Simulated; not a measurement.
# Ir2As2, LDA +U: a self-consistent calculation at fixed positions

Program: an electronic-structure code (development build), plane waves with its own PAW datasets. The cell is a known structure type with other elements put in, at an estimated volume. It was generated, and needn't be a real material.

## Input

Lengths are in Å, energies in eV and positions fractional. Keys for the starting density, mixing and convergence are left out.

```yaml
crystal:
  lattice:
    - [2.86040606, 2.86040606, 0.0]
    - [-2.86040606, 2.86040606, 0.0]
    - [0.0, 0.0, 5.72081211]
  atoms:
    - { symbol: Ir, position: [0.0, 0.0, 0.0], spin: 4.0 }
    - { symbol: Ir, position: [0.5, 0.5, 0.5], spin: 4.0 }
    - { symbol: As, position: [0.5, 0.0, 0.25] }
    - { symbol: As, position: [0.0, 0.5, 0.75] }
kpoints:
  mp_grid: { grid: [5, 5, 3], shift: [0.5, 0.5, 0.5] }
magnetization:
  spin_polarized: true
scf:
  occupations: { method: fermi_dirac }
hamiltonian:
  pseudopotentials: { kind: paw }
  xc: lda
  hubbard:
    projectors: all-electron-ortho-atomic
    sites: [{ species: Ir, l: d, u_eff: 1.98 }]
basis:
  ecutwfc: 420
```

## Result

- Free energy: -32869.8258 eV per cell, -8217.4564 eV per atom (its zero depends on the PAW datasets)
- Energy extrapolated to zero smearing: -32869.7757 eV per cell
- Valence electrons: 64
- k-points at the start of the run: 12
- Spin: collinear, with every site's spin moment under 0.01 μB

Electrons near each atom are the smooth valence density's integral over a sphere (radii in Å: Ir 1.40, As 1.40). The spheres may overlap, only waves up to 11 Å⁻¹ are summed, and the values aren't ionic charges.

| Atom | Electrons |
|---|---|
| Ir 1 | 15.94 |
| Ir 2 | 15.94 |
| As 3 | 14.22 |
| As 4 | 14.22 |

Long-wave Fourier components of the smooth valence density, as its integral over the cell times exp(-iG·r), in electrons:

| h k l | d, Å | Re | Im |
|---|---|---|---|
| 0 1 1 | 3.303 | 21.7 | -21.1 |
| 0 1 -1 | 3.303 | 21.7 | 21.1 |
| 1 0 1 | 3.303 | 21.7 | 21.1 |
| 1 0 -1 | 3.303 | 21.7 | -21.1 |
| 1 1 0 | 2.860 | -0.36 | 0.00 |
| 1 -1 0 | 2.860 | -0.36 | 0.00 |
| 0 0 2 | 2.860 | -0.36 | 0.00 |
| 0 2 0 | 2.023 | 26.1 | 0.00 |
| 2 0 0 | 2.023 | 26.1 | 0.00 |
| 1 1 2 | 2.023 | 26.1 | 0.00 |
| 1 1 -2 | 2.023 | 26.1 | 0.00 |
| 1 -1 2 | 2.023 | 26.1 | 0.00 |
| 1 -1 -2 | 2.023 | 26.1 | 0.00 |
| 1 2 1 | 1.725 | 8.35 | 12.1 |

This state isn't known to be the ground state.
